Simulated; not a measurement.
# O2K2Br6, r2SCAN: a self-consistent calculation at fixed positions

Program: an electronic-structure code (development build), plane waves with its own PAW datasets. The cell is a known structure type with other elements put in, then strained and with its atoms displaced. It was generated, and needn't be a real material.

## Input

Lengths are in Å, energies in eV and positions fractional. Keys for the starting density, mixing and convergence are left out.

```yaml
crystal:
  lattice:
    - [-0.000952, 4.001078, 0.006105]
    - [8.737811, -2.002619, -0.003607]
    - [3.872764, -0.014403, -8.828188]
  atoms:
    - { symbol: O, position: [0.704504, 0.470445, 0.582427] }
    - { symbol: O, position: [0.247578, 0.537274, 0.424988] }
    - { symbol: K, position: [0.204332, 0.380865, 0.69816] }
    - { symbol: K, position: [0.820588, 0.619576, 0.297688] }
    - { symbol: Br, position: [0.327027, 0.650747, 0.755398] }
    - { symbol: Br, position: [0.666616, 0.356405, 0.252531] }
    - { symbol: Br, position: [0.613063, 0.236765, 0.924785] }
    - { symbol: Br, position: [0.343561, 0.757388, 0.068078] }
    - { symbol: Br, position: [0.078848, 0.117246, 0.622767] }
    - { symbol: Br, position: [0.892455, 0.896913, 0.360226] }
kpoints:
  mp_grid: { grid: [5, 3, 2], shift: [0.5, 0.5, 0.5] }
magnetization:
  spin_polarized: false
scf:
  occupations: { method: gaussian, width: 0.0151 }
  lower_state_search: "off"
hamiltonian:
  pseudopotentials: { kind: paw }
  xc: r2scan
basis:
  ecutwfc: 500
```

## Result

- Free energy: -20966.8115 eV per cell, -2096.6812 eV per atom (its zero depends on the PAW datasets)
- Energy extrapolated to zero smearing: -20966.8091 eV per cell
- Valence electrons: 72
- k-points at the start of the run: 15
- Spin: not polarised

Electrons near each atom are the smooth valence density's integral over a sphere (radii in Å: O 0.95, K 1.40, Br 1.40). The spheres may overlap, only waves up to 11 Å⁻¹ are summed, and the values aren't ionic charges.

| Atom | Electrons |
|---|---|
| O 1 | 5.27 |
| O 2 | 5.27 |
| K 3 | 8.23 |
| K 4 | 8.21 |
| Br 5 | 5.80 |
| Br 6 | 5.83 |
| Br 7 | 5.85 |
| Br 8 | 5.85 |
| Br 9 | 5.80 |
| Br 10 | 5.79 |

Long-wave Fourier components of the smooth valence density, as its integral over the cell times exp(-iG·r), in electrons:

| h k l | d, Å | Re | Im |
|---|---|---|---|
| 0 0 1 | 8.828 | -12.4 | -0.03 |
| 0 1 0 | 8.001 | -20.2 | 0.04 |
| 0 1 1 | 7.653 | 20.5 | 0.34 |
| 0 1 -1 | 5.011 | -3.46 | 1.06 |
| 0 1 2 | 4.757 | 2.07 | 0.27 |
| 0 0 2 | 4.414 | -9.12 | 0.08 |
| 0 2 1 | 4.362 | -16.4 | -0.65 |
| 0 2 0 | 4.000 | 0.96 | -0.75 |
| 1 0 0 | 3.882 | 0.59 | -0.73 |
| 1 -1 0 | 3.881 | 2.24 | -0.28 |
| 0 2 2 | 3.826 | 4.84 | -1.32 |
| 1 -1 -1 | 3.692 | 0.12 | -2.21 |
| 1 0 1 | 3.684 | 4.28 | -2.33 |
| 1 0 -1 | 3.436 | -20.3 | 1.27 |

This state isn't known to be the ground state.
